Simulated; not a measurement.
# ScInAg2, a composed functional: a self-consistent calculation at fixed positions

Program: an electronic-structure code (development build), plane waves with its own PAW datasets. The cell matches entry 1509650 of the Crystallography Open Database, at 1.018 times its volume per atom.

## Input

Lengths are in Å, energies in eV and positions fractional. Keys for the starting density, mixing and convergence are left out.

```yaml
crystal:
  lattice:
    - [0.0, 3.379972, 3.379972]
    - [3.379972, 0.0, 3.379972]
    - [3.379972, 3.379972, 0.0]
  atoms:
    - { symbol: Sc, position: [0.5, 0.5, 0.5] }
    - { symbol: In, position: [0.0, 0.0, 0.0] }
    - { symbol: Ag, position: [0.25, 0.25, 0.25] }
    - { symbol: Ag, position: [0.75, 0.75, 0.75] }
kpoints:
  mp_grid: { grid: [5, 5, 5], shift: [0.0, 0.0, 0.0] }
magnetization:
  spin_polarized: false
scf:
  occupations: { method: fermi_dirac }
  lower_state_search: "off"
hamiltonian:
  pseudopotentials: { kind: paw }
  xc: { exchange: { b88: 0.46, rpw86: 0.54 }, correlation: lyp }
basis:
  ecutwfc: 420
```

## Result

- Free energy: -23021.5355 eV per cell, -5755.3839 eV per atom (its zero depends on the PAW datasets)
- Energy extrapolated to zero smearing: -23021.5086 eV per cell
- Valence electrons: 62
- k-points at the start of the run: 10
- Spin: not polarised

Electrons near each atom are the smooth valence density's integral over a sphere (radii in Å: Sc 1.40, In 1.40, Ag 1.40). The spheres may overlap, only waves up to 11 Å⁻¹ are summed, and the values aren't ionic charges.

| Atom | Electrons |
|---|---|
| Sc 1 | 9.53 |
| In 2 | 11.58 |
| Ag 3 | 18.20 |
| Ag 4 | 18.20 |

Long-wave Fourier components of the smooth valence density, as its integral over the cell times exp(-iG·r), in electrons:

| h k l | d, Å | Re | Im |
|---|---|---|---|
| 0 0 1 | 3.903 | 1.57 | 0.00 |
| 0 1 0 | 3.903 | 1.57 | 0.00 |
| 1 0 0 | 3.903 | 1.57 | 0.00 |
| 1 1 1 | 3.903 | 1.57 | 0.00 |
| 0 1 1 | 3.380 | -12.1 | 0.00 |
| 1 0 1 | 3.380 | -12.1 | 0.00 |
| 1 1 0 | 3.380 | -12.1 | 0.00 |
| 0 1 -1 | 2.390 | 31.7 | 0.00 |
| 1 0 -1 | 2.390 | 31.7 | 0.00 |
| 1 1 2 | 2.390 | 31.7 | 0.00 |
| 1 2 1 | 2.390 | 31.7 | 0.00 |
| 1 -1 0 | 2.390 | 31.7 | 0.00 |
| 2 1 1 | 2.390 | 31.7 | 0.00 |
| 0 1 2 | 2.038 | 0.63 | 0.00 |

This state isn't known to be the ground state.
